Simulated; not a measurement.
# Ni8B4, a composed functional: a self-consistent calculation at fixed positions

Program: an electronic-structure code (development build), plane waves with its own PAW datasets. The cell is a known structure type with other elements put in, at an estimated volume. It was generated, and needn't be a real material.

## Input

Lengths are in Å, energies in eV and positions fractional. Keys for the starting density, mixing and convergence are left out.

```yaml
crystal:
  lattice:
    - [5.128725, 0.0, 0.0]
    - [0.0, 3.766111, 0.0]
    - [0.0, 0.0, 7.040168]
  atoms:
    - { symbol: Ni, position: [0.167, 0.25, 0.577] }
    - { symbol: Ni, position: [0.333, 0.75, 0.077] }
    - { symbol: Ni, position: [0.667, 0.25, 0.923] }
    - { symbol: Ni, position: [0.833, 0.75, 0.423] }
    - { symbol: Ni, position: [0.026, 0.25, 0.2] }
    - { symbol: Ni, position: [0.474, 0.75, 0.7] }
    - { symbol: Ni, position: [0.526, 0.25, 0.3] }
    - { symbol: Ni, position: [0.974, 0.75, 0.8] }
    - { symbol: B, position: [0.73, 0.25, 0.6] }
    - { symbol: B, position: [0.77, 0.75, 0.1] }
    - { symbol: B, position: [0.23, 0.25, 0.9] }
    - { symbol: B, position: [0.27, 0.75, 0.4] }
kpoints:
  mp_grid: { grid: [4, 5, 3], shift: [0.5, 0.5, 0.5] }
magnetization:
  spin_polarized: false
scf:
  occupations: { method: fermi_dirac }
  lower_state_search: "off"
hamiltonian:
  pseudopotentials: { kind: paw }
  xc: { exchange: r2scan, correlation: pbesol }
basis:
  ecutwfc: 500
```

## Result

- Free energy: -47423.0297 eV per cell, -3951.9191 eV per atom (its zero depends on the PAW datasets)
- Energy extrapolated to zero smearing: -47422.8942 eV per cell
- Valence electrons: 156
- k-points at the start of the run: 12
- Spin: not polarised

Electrons near each atom are the smooth valence density's integral over a sphere (radii in Å: Ni 1.38, B 1.15). The spheres may overlap, only waves up to 11 Å⁻¹ are summed, and the values aren't ionic charges.

| Atom | Electrons |
|---|---|
| Ni 1 | 17.66 |
| Ni 2 | 17.66 |
| Ni 3 | 17.66 |
| Ni 4 | 17.66 |
| Ni 5 | 17.54 |
| Ni 6 | 17.54 |
| Ni 7 | 17.54 |
| Ni 8 | 17.54 |
| B 9 | 2.48 |
| B 10 | 2.48 |
| B 11 | 2.48 |
| B 12 | 2.48 |

Long-wave Fourier components of the smooth valence density, as the integral over the cell of the density times exp(-iG·r), in electrons:

| h k l | d, Å | Re | Im |
|---|---|---|---|
| 1 0 1 | 4.145 | -7.61 | 0.00 |
| 1 0 -1 | 4.145 | -7.61 | 0.00 |
| 0 0 2 | 3.520 | -12.1 | 0.00 |
| 0 1 1 | 3.321 | -24.1 | 0.00 |
| 0 1 -1 | 3.321 | 24.1 | 0.00 |
| 1 0 2 | 2.902 | -38.8 | 0.00 |
| 1 0 -2 | 2.902 | 38.8 | 0.00 |
| 1 1 1 | 2.788 | 34.0 | 0.00 |
| 1 1 -1 | 2.788 | 34.0 | 0.00 |
| 1 -1 1 | 2.788 | -34.0 | 0.00 |
| 1 -1 -1 | 2.788 | -34.0 | 0.00 |
| 2 0 0 | 2.564 | 18.5 | 0.00 |
| 2 0 1 | 2.409 | 5.18 | 0.00 |
| 2 0 -1 | 2.409 | -5.18 | 0.00 |

This state isn't known to be the ground state. Spin polarisation was switched off, and a magnetic state may lie much lower.
